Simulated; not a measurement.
# K4Ag2Sb2, r2SCAN0: a self-consistent calculation at fixed positions

Program: an electronic-structure code (development build), plane waves with its own PAW datasets. The cell matches entry 7209345 of the Crystallography Open Database, at 1.010 times its volume per atom.

## Input

Lengths are in Å, energies in eV and positions fractional. Keys for the starting density, mixing and convergence are left out.

```yaml
crystal:
  lattice:
    - [5.238128, 4.159395, 0.0]
    - [5.238128, -4.159395, 0.0]
    - [0.0, 0.0, -6.30181]
  atoms:
    - { symbol: K, position: [0.6822, 0.9744, 0.76] }
    - { symbol: K, position: [0.3178, 0.0256, 0.26] }
    - { symbol: K, position: [0.9744, 0.6822, 0.24] }
    - { symbol: K, position: [0.0256, 0.3178, 0.74] }
    - { symbol: Ag, position: [0.5023, 0.5023, 0.0] }
    - { symbol: Ag, position: [0.4977, 0.4977, 0.5] }
    - { symbol: Sb, position: [0.237, 0.763, 0.75] }
    - { symbol: Sb, position: [0.763, 0.237, 0.25] }
kpoints:
  mp_grid: { grid: [2, 2, 2], shift: [0, 0, 0] }
magnetization:
  spin_polarized: false
scf:
  occupations: { method: fermi_dirac }
hamiltonian:
  pseudopotentials: { kind: paw }
  xc: r2scan0
basis:
  ecutwfc: 500
```

## Result

The hybrid ran on the mesh above. Its free energy and density were then corrected to a 3×3×3 mesh, by adding the change that an r2SCAN run showed between the two meshes.

- Free energy: -34378.7380 eV per cell, -4297.3423 eV per atom (its zero depends on the PAW datasets)
- Valence electrons: 104
- k-points at the start of the run: 6
- Spin: not polarised

Electrons near each atom are the smooth valence density's integral over a sphere (radii in Å: K 1.40, Ag 1.40, Sb 1.40). The spheres may overlap, only waves up to 11 Å⁻¹ are summed, and the values aren't ionic charges.

| Atom | Electrons |
|---|---|
| K 1 | 7.83 |
| K 2 | 7.83 |
| K 3 | 7.83 |
| K 4 | 7.83 |
| Ag 5 | 18.08 |
| Ag 6 | 18.08 |
| Sb 7 | 13.18 |
| Sb 8 | 13.18 |

Long-wave Fourier components of the smooth valence density, as the integral over the cell of the density times exp(-iG·r), in electrons:

| h k l | d, Å | Re | Im |
|---|---|---|---|
| 0 1 0 | 6.515 | -23.7 | 0.00 |
| 1 0 0 | 6.515 | -23.7 | 0.00 |
| 1 1 0 | 5.238 | 42.4 | 0.00 |
| 0 1 1 | 4.529 | -13.6 | 1.34 |
| 0 1 -1 | 4.529 | 13.6 | 1.34 |
| 1 0 1 | 4.529 | 13.6 | 1.34 |
| 1 0 -1 | 4.529 | -13.6 | 1.34 |
| 1 -1 0 | 4.159 | 1.38 | 0.00 |
| 1 1 1 | 4.028 | 0.00 | 0.44 |
| 1 1 -1 | 4.028 | 0.00 | 0.44 |
| 1 -1 1 | 3.471 | -18.5 | 0.00 |
| 1 -1 -1 | 3.471 | 18.5 | 0.00 |
| 0 2 0 | 3.257 | 11.3 | 0.00 |
| 2 0 0 | 3.257 | 11.3 | 0.00 |

This state isn't known to be the ground state.
